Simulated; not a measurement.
# O5TmBaTl2, r2SCAN: a self-consistent calculation at fixed positions

Program: an electronic-structure code (development build), plane waves with its own PAW datasets. The cell is a known structure type with other elements put in, then strained and with its atoms displaced. It was generated, and needn't be a real material.

## Input

Lengths are in Å, energies in eV and positions fractional. Keys for the starting density, mixing and convergence are left out.

```yaml
crystal:
  lattice:
    - [4.374041, 0.004745, -0.004678]
    - [0.004709, 4.24892, -0.013784]
    - [-0.008897, -0.026418, 8.168128]
  atoms:
    - { symbol: O, position: [0.006234, 0.016732, 0.487033] }
    - { symbol: O, position: [0.523639, 0.962316, 0.174174] }
    - { symbol: O, position: [0.464851, 0.991388, 0.794698] }
    - { symbol: O, position: [0.96691, 0.5078, 0.213161] }
    - { symbol: O, position: [0.999827, 0.535584, 0.798438] }
    - { symbol: Tm, position: [0.507937, 0.49328, 0.028812] }
    - { symbol: Ba, position: [0.527781, 0.474695, 0.50198] }
    - { symbol: Tl, position: [0.018615, 0.978518, 0.243737] }
    - { symbol: Tl, position: [0.981003, 0.992325, 0.726168] }
kpoints:
  mp_grid: { grid: [4, 4, 3], shift: [0.5, 0.5, 0.5] }
magnetization:
  spin_polarized: false
scf:
  occupations: { method: fermi_dirac }
  lower_state_search: standard
hamiltonian:
  pseudopotentials: { kind: paw }
  xc: r2scan
basis:
  ecutwfc: 500
```

## Result

- Free energy: -44647.6436 eV per cell, -4960.8493 eV per atom (its zero depends on the PAW datasets)
- Energy extrapolated to zero smearing: -44647.4692 eV per cell
- Valence electrons: 89
- k-points at the start of the run: 24
- Spin: not polarised

Electrons near each atom are the smooth valence density's integral over a sphere (radii in Å: O 0.95, Tm 1.40, Ba 1.40, Tl 1.40). The spheres may overlap, only waves up to 11 Å⁻¹ are summed, and the values aren't ionic charges.

| Atom | Electrons |
|---|---|
| O 1 | 5.80 |
| O 2 | 5.65 |
| O 3 | 5.58 |
| O 4 | 5.68 |
| O 5 | 5.61 |
| Tm 6 | 20.65 |
| Ba 7 | 7.30 |
| Tl 8 | 11.65 |
| Tl 9 | 11.64 |

Long-wave Fourier components of the smooth valence density, as its integral over the cell times exp(-iG·r), in electrons:

| h k l | d, Å | Re | Im |
|---|---|---|---|
| 0 0 1 | 8.168 | 13.1 | -3.96 |
| 1 0 0 | 4.374 | -0.29 | 2.47 |
| 0 1 0 | 4.249 | -0.36 | 2.41 |
| 0 0 2 | 4.084 | -6.63 | -9.87 |
| 1 0 -1 | 3.859 | -20.7 | -1.99 |
| 1 0 1 | 3.853 | -18.8 | 2.58 |
| 0 1 -1 | 3.779 | -18.1 | -1.74 |
| 0 1 1 | 3.759 | -17.0 | 4.94 |
| 1 1 0 | 3.051 | 19.8 | -0.97 |
| 1 -1 0 | 3.044 | 19.7 | -4.75 |
| 1 0 -2 | 2.988 | -30.1 | -5.00 |
| 1 0 2 | 2.982 | -26.1 | 6.50 |
| 0 1 -2 | 2.954 | -25.6 | -6.72 |
| 0 1 2 | 2.935 | -24.9 | -2.52 |

This state isn't known to be the ground state.
